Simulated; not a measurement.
# Se4Bi2Cd2I2, Hartree-Fock: a self-consistent calculation at fixed positions

Program: an electronic-structure code (development build), plane waves with its own PAW datasets. The cell is a crystal's, with a point defect. It was generated, and needn't be a real material.

## Input

Lengths are in Å, energies in eV and positions fractional. Keys for the starting density, mixing and convergence are left out.

```yaml
crystal:
  lattice:
    - [-0.006336, 4.136224, -0.025314]
    - [6.636911, -2.078435, -0.000848]
    - [0.172217, 0.061309, -10.171433]
  atoms:
    - { symbol: Se, position: [0.239959, 0.579035, 0.318515] }
    - { symbol: Bi, position: [0.749359, 0.415782, 0.685208] }
    - { symbol: Cd, position: [0.967119, 0.996401, 0.497001] }
    - { symbol: Cd, position: [0.98107, 0.992146, 0.989372] }
    - { symbol: I, position: [0.356029, 0.70778, 0.922623] }
    - { symbol: I, position: [0.656308, 0.278393, 0.078246] }
    - { symbol: Bi, position: [0.911086, 0.840158, 0.260158] }
    - { symbol: Se, position: [0.092974, 0.154536, 0.746875] }
    - { symbol: Se, position: [0.380428, 0.712351, 0.564715] }
    - { symbol: Se, position: [0.612219, 0.28274, 0.442482] }
kpoints:
  mp_grid: { grid: [4, 2, 1], shift: [0, 0, 0] }
magnetization:
  spin_polarized: false
scf:
  occupations: { method: fermi_dirac }
hamiltonian:
  pseudopotentials: { kind: paw }
  xc: hf
basis:
  ecutwfc: 420
```

## Result

The hybrid ran on the mesh above. Its free energy and density were then corrected to a 5×3×2 mesh, by adding the change that a PBE run showed between the two meshes.

- Free energy: -77535.0717 eV per cell, -7753.5072 eV per atom (its zero depends on the PAW datasets)
- Valence electrons: 168
- k-points at the start of the run: 6
- Spin: not polarised

Electrons near each atom are the smooth valence density's integral over a sphere (radii in Å: Se 1.40, Bi 1.40, Cd 1.40, I 1.40). The spheres may overlap, only waves up to 11 Å⁻¹ are summed, and the values aren't ionic charges.

| Atom | Electrons |
|---|---|
| Se 1 | 14.84 |
| Bi 2 | 12.60 |
| Cd 3 | 18.68 |
| Cd 4 | 18.62 |
| I 5 | 15.19 |
| I 6 | 15.17 |
| Bi 7 | 12.85 |
| Se 8 | 15.17 |
| Se 9 | 14.92 |
| Se 10 | 15.11 |

Long-wave Fourier components of the smooth valence density, as its integral over the cell times exp(-iG·r), in electrons:

| h k l | d, Å | Re | Im |
|---|---|---|---|
| 0 0 1 | 10.171 | -13.2 | 1.78 |
| 0 1 0 | 6.633 | 14.5 | -0.03 |
| 0 1 1 | 5.604 | 18.5 | 3.18 |
| 0 1 -1 | 5.508 | -1.12 | -3.42 |
| 0 0 2 | 5.085 | 27.4 | 5.00 |
| 0 1 2 | 4.073 | 12.0 | 2.38 |
| 0 1 -2 | 3.999 | 37.4 | 1.24 |
| 1 -1 0 | 3.952 | 11.6 | 7.56 |
| 1 0 0 | 3.945 | 17.2 | 1.02 |
| 1 0 1 | 3.699 | 11.1 | 2.08 |
| 1 -1 1 | 3.691 | -7.09 | 4.38 |
| 1 -1 -1 | 3.676 | 9.35 | -6.50 |
| 1 0 -1 | 3.657 | -3.49 | -1.15 |
| 0 0 3 | 3.390 | 14.2 | -0.48 |

This state isn't known to be the ground state.
